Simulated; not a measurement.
# Ba2Y2Ag2Te6, PBE: a self-consistent calculation at fixed positions

Program: an electronic-structure code (development build), plane waves with its own PAW datasets. The cell is strained, with displaced atoms. It was generated, and needn't be a real material.

## Input

Lengths are in Å, energies in eV and positions fractional. Keys for the starting density, mixing and convergence are left out.

```yaml
crystal:
  lattice:
    - [4.528039, 0.060818, 0.000741]
    - [2.163121, -7.528359, 0.074111]
    - [-0.001876, 0.112537, -11.59165]
  atoms:
    - { symbol: Ba, position: [0.833636, 0.455853, 0.764928] }
    - { symbol: Ba, position: [0.176197, 0.510327, 0.26352] }
    - { symbol: "Y", position: [0.037318, 0.98736, 0.995503] }
    - { symbol: "Y", position: [0.014597, 0.003056, 0.474486] }
    - { symbol: Ag, position: [0.444493, 0.06081, 0.758599] }
    - { symbol: Ag, position: [0.491165, 0.94665, 0.239097] }
    - { symbol: Te, position: [0.381398, 0.288108, 0.95036] }
    - { symbol: Te, position: [0.686027, 0.692324, 0.438313] }
    - { symbol: Te, position: [0.692397, 0.705223, 0.041709] }
    - { symbol: Te, position: [0.361569, 0.253202, 0.546726] }
    - { symbol: Te, position: [0.125915, 0.829984, 0.751707] }
    - { symbol: Te, position: [0.859606, 0.165533, 0.266746] }
kpoints:
  mp_grid: { grid: [4, 3, 2], shift: [0.0, 0.0, 0.5] }
magnetization:
  spin_polarized: false
scf:
  occupations: { method: fermi_dirac }
  lower_state_search: "off"
hamiltonian:
  pseudopotentials: { kind: paw }
  xc: pbe
basis:
  ecutwfc: 420
```

## Result

- Free energy: -76671.1347 eV per cell, -6389.2612 eV per atom (its zero depends on the PAW datasets)
- Energy extrapolated to zero smearing: -76671.1337 eV per cell
- Valence electrons: 176
- k-points at the start of the run: 12
- Spin: not polarised

Electrons near each atom are the smooth valence density's integral over a sphere (radii in Å: Ba 1.40, Y 1.40, Ag 1.40, Te 1.40). The spheres may overlap, only waves up to 11 Å⁻¹ are summed, and the values aren't ionic charges.

| Atom | Electrons |
|---|---|
| Ba 1 | 7.34 |
| Ba 2 | 7.38 |
| Y 3 | 8.70 |
| Y 4 | 8.82 |
| Ag 5 | 18.09 |
| Ag 6 | 18.02 |
| Te 7 | 14.19 |
| Te 8 | 14.18 |
| Te 9 | 14.16 |
| Te 10 | 14.20 |
| Te 11 | 14.21 |
| Te 12 | 14.28 |

Long-wave Fourier components of the smooth valence density, as its integral over the cell times exp(-iG·r), in electrons:

| h k l | d, Å | Re | Im |
|---|---|---|---|
| 0 0 1 | 11.590 | 1.53 | -1.86 |
| 0 1 0 | 7.556 | 37.4 | -2.73 |
| 0 1 -1 | 6.387 | -7.62 | 3.04 |
| 0 1 1 | 6.274 | 6.15 | 3.79 |
| 0 0 2 | 5.795 | -13.6 | 11.6 |
| 0 1 -2 | 4.642 | -25.8 | 1.67 |
| 0 1 2 | 4.556 | -22.6 | -0.79 |
| 1 0 0 | 4.369 | -19.9 | -2.90 |
| 1 1 0 | 4.305 | -28.8 | -3.16 |
| 1 0 1 | 4.095 | 21.3 | -0.91 |
| 1 0 -1 | 4.081 | -27.8 | 1.07 |
| 1 1 -1 | 4.044 | 10.8 | 1.93 |
| 1 1 1 | 4.027 | -12.8 | 1.62 |
| 0 0 3 | 3.863 | 1.40 | -3.71 |

This state isn't known to be the ground state.
